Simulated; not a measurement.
# Ir2Eu4Ga6, a composed functional: a self-consistent calculation at fixed positions

Program: an electronic-structure code (development build), plane waves with its own PAW datasets. The cell is disordered. It was generated, and needn't be a real material.

## Input

Lengths are in Å, energies in eV and positions fractional. Keys for the starting density, mixing and convergence are left out.

```yaml
crystal:
  lattice:
    - [6.204561, 0.859976, -0.646852]
    - [0.916729, 7.085093, -0.461691]
    - [-0.621281, 0.269189, 6.467169]
  atoms:
    - { symbol: Ir, position: [0.223731, 0.540646, 0.80261] }
    - { symbol: Ir, position: [0.546485, 0.697363, 0.011304] }
    - { symbol: Eu, position: [0.746212, 0.978233, 0.523457] }
    - { symbol: Eu, position: [0.809414, 0.351382, 0.814648] }
    - { symbol: Eu, position: [0.38418, 0.124882, 0.967449] }
    - { symbol: Eu, position: [0.495645, 0.437219, 0.339028] }
    - { symbol: Ga, position: [0.429027, 0.774028, 0.610144] }
    - { symbol: Ga, position: [0.894362, 0.569726, 0.493198] }
    - { symbol: Ga, position: [0.049617, 0.40001, 0.210374] }
    - { symbol: Ga, position: [0.964798, 0.725822, 0.050284] }
    - { symbol: Ga, position: [0.874758, 0.070169, 0.143269] }
    - { symbol: Ga, position: [0.146865, 0.233929, 0.546008] }
kpoints:
  mp_grid: { grid: [3, 3, 3], shift: [0.5, 0.5, 0.5] }
magnetization:
  spin_polarized: false
scf:
  occupations: { method: fermi_dirac }
hamiltonian:
  pseudopotentials: { kind: paw }
  xc: { exchange: r2scan, correlation: pbe }
basis:
  ecutwfc: 500
```

## Result

- Free energy: -81719.2892 eV per cell, -6809.9408 eV per atom (its zero depends on the PAW datasets)
- Energy extrapolated to zero smearing: -81719.0641 eV per cell
- Valence electrons: 180
- k-points at the start of the run: 14
- Spin: not polarised

Electrons near each atom are the smooth valence density's integral over a sphere (radii in Å: Ir 1.40, Eu 1.40, Ga 1.40). The spheres may overlap, only waves up to 11 Å⁻¹ are summed, and the values aren't ionic charges.

| Atom | Electrons |
|---|---|
| Ir 1 | 15.86 |
| Ir 2 | 15.90 |
| Eu 3 | 14.72 |
| Eu 4 | 14.83 |
| Eu 5 | 14.73 |
| Eu 6 | 14.76 |
| Ga 7 | 11.95 |
| Ga 8 | 12.33 |
| Ga 9 | 12.36 |
| Ga 10 | 12.07 |
| Ga 11 | 12.11 |
| Ga 12 | 12.14 |

Long-wave Fourier components of the smooth valence density, as its integral over the cell times exp(-iG·r), in electrons:

| h k l | d, Å | Re | Im |
|---|---|---|---|
| 0 1 0 | 6.896 | -25.7 | -3.12 |
| 0 0 1 | 6.382 | 7.07 | 5.31 |
| 1 0 0 | 5.959 | 4.74 | 7.42 |
| 1 1 0 | 5.253 | -14.6 | -2.12 |
| 1 0 -1 | 4.833 | -13.5 | 2.79 |
| 0 1 1 | 4.723 | -4.59 | 2.73 |
| 0 1 -1 | 4.646 | 6.51 | 7.28 |
| 1 1 -1 | 4.401 | -7.17 | 3.13 |
| 1 -1 0 | 4.011 | -1.07 | 26.9 |
| 1 0 1 | 3.997 | 8.36 | -12.3 |
| 1 1 1 | 3.782 | 12.8 | 0.06 |
| 1 -1 -1 | 3.626 | 0.06 | 9.91 |
| 0 2 0 | 3.448 | 2.89 | -10.1 |
| 1 2 0 | 3.403 | -2.42 | 12.5 |

This state isn't known to be the ground state.
